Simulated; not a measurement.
# Sr2Sb4O11, r2SCAN: a self-consistent calculation at fixed positions

Program: an electronic-structure code (development build), plane waves with its own PAW datasets. The cell is a crystal's, with a point defect. It was generated, and needn't be a real material.

## Input

Lengths are in Å, energies in eV and positions fractional. Keys for the starting density, mixing and convergence are left out.

```yaml
crystal:
  lattice:
    - [8.228469, 4.58039, 0.031047]
    - [-2.760533, 4.611065, -0.099566]
    - [0.066465, -0.078635, 5.590264]
  atoms:
    - { symbol: Sr, position: [0.003748, 0.001693, 0.008891] }
    - { symbol: Sr, position: [0.498745, 0.486394, 0.997153] }
    - { symbol: Sb, position: [0.162103, 0.505403, 0.493855] }
    - { symbol: Sb, position: [0.672267, 0.001037, 0.498759] }
    - { symbol: Sb, position: [0.334455, 0.992901, 0.510676] }
    - { symbol: Sb, position: [0.833266, 0.498929, 0.507104] }
    - { symbol: O, position: [0.194894, 0.811765, 0.308017] }
    - { symbol: O, position: [0.688947, 0.315723, 0.305785] }
    - { symbol: O, position: [0.998049, 0.387277, 0.300405] }
    - { symbol: O, position: [0.499223, 0.873536, 0.306558] }
    - { symbol: O, position: [0.305789, 0.312781, 0.306937] }
    - { symbol: O, position: [0.805035, 0.806756, 0.312329] }
    - { symbol: O, position: [0.00408, 0.623854, 0.695586] }
    - { symbol: O, position: [0.503625, 0.122185, 0.696135] }
    - { symbol: O, position: [0.307725, 0.68138, 0.68895] }
    - { symbol: O, position: [0.191068, 0.186218, 0.703958] }
    - { symbol: O, position: [0.689729, 0.689057, 0.697362] }
kpoints:
  mp_grid: { grid: [2, 4, 3], shift: [0.0, 0.0, 0.0] }
magnetization:
  spin_polarized: false
scf:
  occupations: { method: cold, width: 0.2347 }
  lower_state_search: "off"
hamiltonian:
  pseudopotentials: { kind: paw }
  xc: r2scan
basis:
  ecutwfc: 500
```

## Result

- Free energy: -39364.7953 eV per cell, -2315.5762 eV per atom (its zero depends on the PAW datasets)
- Energy extrapolated to zero smearing: -39364.7953 eV per cell
- Valence electrons: 146
- k-points at the start of the run: 14
- Spin: not polarised

Electrons near each atom are the smooth valence density's integral over a sphere (radii in Å: Sr 1.40, Sb 1.40, O 0.95). The spheres may overlap, only waves up to 11 Å⁻¹ are summed, and the values aren't ionic charges.

| Atom | Electrons |
|---|---|
| Sr 1 | 7.91 |
| Sr 2 | 7.93 |
| Sb 3 | 13.87 |
| Sb 4 | 13.60 |
| Sb 5 | 13.76 |
| Sb 6 | 13.64 |
| O 7 | 5.80 |
| O 8 | 5.76 |
| O 9 | 5.79 |
| O 10 | 5.74 |
| O 11 | 5.73 |
| O 12 | 5.79 |
| O 13 | 5.78 |
| O 14 | 5.76 |
| O 15 | 5.80 |
| O 16 | 5.72 |
| O 17 | 5.74 |

Long-wave Fourier components of the smooth valence density, as its integral over the cell times exp(-iG·r), in electrons:

| h k l | d, Å | Re | Im |
|---|---|---|---|
| 1 0 0 | 9.413 | -1.78 | -5.34 |
| 0 0 1 | 5.587 | -55.0 | -4.55 |
| 0 1 0 | 5.369 | -2.89 | 5.62 |
| 1 0 1 | 4.817 | 4.99 | -1.63 |
| 1 0 -1 | 4.793 | -4.26 | 3.31 |
| 1 -1 0 | 4.728 | -16.0 | -4.08 |
| 2 0 0 | 4.706 | -16.0 | -4.44 |
| 1 1 0 | 4.602 | -23.2 | 0.32 |
| 0 1 -1 | 3.944 | 4.86 | -2.48 |
| 0 1 1 | 3.803 | -3.15 | -4.60 |
| 1 -1 1 | 3.673 | 38.8 | 3.51 |
| 2 0 1 | 3.610 | 35.7 | 3.53 |
| 1 1 -1 | 3.603 | 33.8 | 4.76 |
| 2 -1 0 | 3.595 | 3.47 | 2.93 |

This state isn't known to be the ground state.
